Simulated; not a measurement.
# Ni2Th, a composed functional: a self-consistent calculation at fixed positions

Program: an electronic-structure code (development build), plane waves with its own PAW datasets. The cell is strained, with displaced atoms. It was generated, and needn't be a real material.

## Input

Lengths are in Å, energies in eV and positions fractional. Keys for the starting density, mixing and convergence are left out.

```yaml
crystal:
  lattice:
    - [1.987559, 3.413289, 0.016992]
    - [-2.010693, 3.426646, 0.009474]
    - [0.00729, 0.014816, 3.845565]
  atoms:
    - { symbol: Ni, position: [0.330995, 0.347118, 0.495642] }
    - { symbol: Ni, position: [0.662662, 0.666135, 0.48412] }
    - { symbol: Th, position: [0.987775, 0.00575, 0.006874] }
kpoints:
  mp_grid: { grid: [5, 5, 5], shift: [0.5, 0.5, 0.0] }
magnetization:
  spin_polarized: false
scf:
  occupations: { method: fermi_dirac }
  lower_state_search: "off"
hamiltonian:
  pseudopotentials: { kind: paw }
  xc: { exchange: { slater: 0.72, rpw86: 0.28 }, correlation: pbesol }
basis:
  ecutwfc: 420
```

## Result

- Free energy: -24508.9606 eV per cell, -8169.6535 eV per atom (its zero depends on the PAW datasets)
- Energy extrapolated to zero smearing: -24508.9150 eV per cell
- Valence electrons: 48
- k-points at the start of the run: 63
- Spin: not polarised

Electrons near each atom are the smooth valence density's integral over a sphere (radii in Å: Ni 1.38, Th 1.40). The spheres may overlap, only waves up to 11 Å⁻¹ are summed, and the values aren't ionic charges.

| Atom | Electrons |
|---|---|
| Ni 1 | 17.98 |
| Ni 2 | 17.98 |
| Th 3 | 8.58 |

Long-wave Fourier components of the smooth valence density, as the integral over the cell of the density times exp(-iG·r), in electrons:

| h k l | d, Å | Re | Im |
|---|---|---|---|
| 0 0 1 | 3.845 | -24.3 | -2.18 |
| 0 1 0 | 3.462 | -10.7 | 0.47 |
| 1 0 0 | 3.442 | -9.71 | 0.09 |
| 1 1 0 | 3.420 | -8.29 | 0.49 |
| 1 0 1 | 2.574 | 16.0 | 1.21 |
| 0 1 1 | 2.574 | 16.8 | 0.11 |
| 0 1 -1 | 2.572 | 15.2 | -1.32 |
| 1 1 1 | 2.565 | 13.2 | 0.44 |
| 1 0 -1 | 2.555 | 14.3 | -0.21 |
| 1 1 -1 | 2.546 | 14.6 | -0.82 |
| 1 -1 0 | 1.999 | 21.8 | 1.39 |
| 1 2 0 | 1.986 | 21.6 | -1.30 |
| 2 1 0 | 1.975 | 21.5 | 0.07 |
| 0 0 2 | 1.923 | 20.6 | 2.49 |

This state isn't known to be the ground state. Spin polarisation was switched off, and a magnetic state may lie much lower.
